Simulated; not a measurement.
# C6N2Br2, PBE: a self-consistent calculation at fixed positions

Program: an electronic-structure code (development build), plane waves with its own PAW datasets. The cell is disordered. It was generated, and needn't be a real material.

## Input

Lengths are in Å, energies in eV and positions fractional. Keys for the starting density, mixing and convergence are left out.

```yaml
crystal:
  lattice:
    - [5.40575, -0.359613, 0.040382]
    - [-0.114981, 5.235349, -0.63144]
    - [0.36878, -0.150485, 6.962962]
  atoms:
    - { symbol: C, position: [0.492082, 0.513907, 0.578433] }
    - { symbol: C, position: [0.264116, 0.86605, 0.113414] }
    - { symbol: C, position: [0.874139, 0.525695, 0.78156] }
    - { symbol: C, position: [0.701569, 0.640972, 0.225308] }
    - { symbol: C, position: [0.771965, 0.990824, 0.77242] }
    - { symbol: C, position: [0.699861, 0.101944, 0.140062] }
    - { symbol: "N", position: [0.537917, 0.997356, 0.470097] }
    - { symbol: "N", position: [0.214324, 0.864531, 0.71308] }
    - { symbol: Br, position: [0.055739, 0.18459, 0.445897] }
    - { symbol: Br, position: [0.332126, 0.3447, 0.951441] }
kpoints:
  mp_grid: { grid: [4, 4, 3], shift: [0.5, 0.0, 0.5] }
magnetization:
  spin_polarized: false
scf:
  occupations: { method: fermi_dirac }
  lower_state_search: "off"
hamiltonian:
  pseudopotentials: { kind: paw }
  xc: pbe
basis:
  ecutwfc: 420
```

## Result

- Free energy: -7793.3182 eV per cell, -779.3318 eV per atom (its zero depends on the PAW datasets)
- Energy extrapolated to zero smearing: -7793.1696 eV per cell
- Valence electrons: 48
- k-points at the start of the run: 24
- Spin: not polarised

Electrons near each atom are the smooth valence density's integral over a sphere (radii in Å: C 1.06, N 1.02, Br 1.40). The spheres may overlap, only waves up to 11 Å⁻¹ are summed, and the values aren't ionic charges.

| Atom | Electrons |
|---|---|
| C 1 | 2.80 |
| C 2 | 2.82 |
| C 3 | 2.83 |
| C 4 | 2.81 |
| C 5 | 2.82 |
| C 6 | 2.85 |
| N 7 | 4.07 |
| N 8 | 4.08 |
| Br 9 | 5.73 |
| Br 10 | 5.74 |

Long-wave Fourier components of the smooth valence density, as its integral over the cell times exp(-iG·r), in electrons:

| h k l | d, Å | Re | Im |
|---|---|---|---|
| 0 0 1 | 6.895 | -2.00 | 3.54 |
| 1 0 0 | 5.390 | -3.67 | -1.30 |
| 0 1 0 | 5.204 | 5.83 | -1.72 |
| 0 1 -1 | 4.459 | -1.99 | 2.42 |
| 1 0 1 | 4.353 | 2.54 | 0.93 |
| 1 0 -1 | 4.147 | -3.02 | -3.51 |
| 1 -1 0 | 3.905 | 0.58 | 0.87 |
| 0 1 1 | 3.904 | -4.99 | -1.56 |
| 1 -1 1 | 3.620 | 2.72 | -3.51 |
| 1 1 0 | 3.601 | 0.07 | -1.89 |
| 0 0 2 | 3.447 | 0.10 | -1.97 |
| 1 1 -1 | 3.276 | 2.51 | 3.17 |
| 1 -1 -1 | 3.211 | -2.03 | -2.34 |
| 1 1 1 | 3.114 | -1.96 | 7.03 |

This state isn't known to be the ground state.
